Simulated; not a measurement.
# Cl3Al, r2SCAN: a self-consistent calculation at fixed positions

Program: an electronic-structure code (development build), plane waves with its own PAW datasets. The cell matches entry 1010563 of the Crystallography Open Database, at 1.012 times its volume per atom.

## Input

Lengths are in Å, energies in eV and positions fractional. Keys for the starting density, mixing and convergence are left out.

```yaml
crystal:
  lattice:
    - [3.48878693, 0.0, 0.0]
    - [-1.74439346, 3.02137984, 0.0]
    - [0.0, 0.0, 8.54376309]
  atoms:
    - { symbol: Cl, position: [0.0, 0.0, 0.0] }
    - { symbol: Cl, position: [0.33333, 0.66667, 0.33333] }
    - { symbol: Cl, position: [0.66667, 0.33333, 0.66667] }
    - { symbol: Al, position: [0.0, 0.0, 0.5] }
kpoints:
  mp_grid: { grid: [6, 6, 2], shift: [0.0, 0.0, 0.0] }
magnetization:
  spin_polarized: false
scf:
  occupations: { method: fermi_dirac }
  lower_state_search: "off"
hamiltonian:
  pseudopotentials: { kind: paw }
  xc: r2scan
basis:
  ecutwfc: 500
```

## Result

- Free energy: -3793.8969 eV per cell, -948.4742 eV per atom (its zero depends on the PAW datasets)
- Energy extrapolated to zero smearing: -3793.8475 eV per cell
- Valence electrons: 24
- k-points at the start of the run: 14
- Spin: not polarised

Electrons near each atom are the smooth valence density's integral over a sphere (radii in Å: Cl 1.28, Al 1.40). The spheres may overlap, only waves up to 11 Å⁻¹ are summed, and the values aren't ionic charges.

| Atom | Electrons |
|---|---|
| Cl 1 | 6.03 |
| Cl 2 | 6.22 |
| Cl 3 | 6.22 |
| Al 4 | 2.00 |

Long-wave Fourier components of the smooth valence density, as the integral over the cell of the density times exp(-iG·r), in electrons:

| h k l | d, Å | Re | Im |
|---|---|---|---|
| 0 0 1 | 8.544 | -2.00 | 0.00 |
| 0 0 2 | 4.272 | 1.51 | 0.00 |
| 0 1 0 | 3.021 | 0.44 | 0.00 |
| 1 0 0 | 3.021 | 0.44 | 0.00 |
| 1 -1 0 | 3.021 | 0.44 | 0.00 |
| 0 1 1 | 2.849 | 9.32 | 0.00 |
| 0 1 -1 | 2.849 | -0.20 | 0.00 |
| 1 0 1 | 2.849 | -0.20 | 0.00 |
| 1 0 -1 | 2.849 | 9.32 | 0.00 |
| 1 -1 1 | 2.849 | 9.32 | 0.00 |
| 1 -1 -1 | 2.849 | -0.20 | 0.00 |
| 0 0 3 | 2.848 | 9.15 | 0.00 |
| 0 1 2 | 2.467 | -0.15 | 0.00 |
| 0 1 -2 | 2.467 | 7.47 | 0.00 |

This state isn't known to be the ground state.
